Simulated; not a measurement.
# BiBa2As2, RPBE: a self-consistent calculation at fixed positions

Program: an electronic-structure code (development build), plane waves with its own PAW datasets. The cell is a known structure type with other elements put in, then strained and with its atoms displaced. It was generated, and needn't be a real material.

## Input

Lengths are in Å, energies in eV and positions fractional. Keys for the starting density, mixing and convergence are left out.

```yaml
crystal:
  lattice:
    - [-2.301256, 3.728837, 4.766759]
    - [4.64367, 0.020836, 0.003787]
    - [2.334608, 3.714577, -4.739506]
  atoms:
    - { symbol: Bi, position: [0.008368, 0.985112, 0.014554] }
    - { symbol: Ba, position: [0.709793, 0.216329, 0.280461] }
    - { symbol: Ba, position: [0.280148, 0.776253, 0.721014] }
    - { symbol: As, position: [0.704092, 0.500876, 0.69996] }
    - { symbol: As, position: [0.295453, 0.49575, 0.311814] }
kpoints:
  mp_grid: { grid: [3, 4, 3], shift: [0.0, 0.5, 0.0] }
magnetization:
  spin_polarized: false
scf:
  occupations: { method: fermi_dirac }
  lower_state_search: "off"
hamiltonian:
  pseudopotentials: { kind: paw }
  xc: rpbe
basis:
  ecutwfc: 420
```

## Result

- Free energy: -34058.6887 eV per cell, -6811.7377 eV per atom (its zero depends on the PAW datasets)
- Energy extrapolated to zero smearing: -34058.6490 eV per cell
- Valence electrons: 65
- k-points at the start of the run: 18
- Spin: not polarised

Electrons near each atom are the smooth valence density's integral over a sphere (radii in Å: Bi 1.40, Ba 1.40, As 1.40). The spheres may overlap, only waves up to 11 Å⁻¹ are summed, and the values aren't ionic charges.

| Atom | Electrons |
|---|---|
| Bi 1 | 12.81 |
| Ba 2 | 7.37 |
| Ba 3 | 7.37 |
| As 4 | 13.89 |
| As 5 | 13.90 |

Long-wave Fourier components of the smooth valence density, as its integral over the cell times exp(-iG·r), in electrons:

| h k l | d, Å | Re | Im |
|---|---|---|---|
| 1 0 0 | 5.882 | 1.68 | -0.75 |
| 0 0 1 | 5.840 | 0.48 | -0.76 |
| 1 0 -1 | 4.755 | 25.1 | 0.99 |
| 0 1 0 | 4.175 | -11.6 | 0.77 |
| 1 -1 -1 | 4.170 | -11.2 | -1.22 |
| 0 1 1 | 3.956 | 7.68 | -0.38 |
| 1 -1 0 | 3.924 | 6.88 | -1.62 |
| 1 0 1 | 3.721 | 0.71 | -0.49 |
| 1 1 0 | 3.049 | 19.9 | 0.75 |
| 1 -1 -2 | 3.033 | 22.2 | 0.91 |
| 2 -1 -1 | 3.030 | 19.0 | -0.41 |
| 0 1 -1 | 3.023 | 21.5 | 1.96 |
| 2 0 0 | 2.941 | -15.1 | -1.23 |
| 2 0 -1 | 2.924 | 7.02 | -0.01 |

This state isn't known to be the ground state.
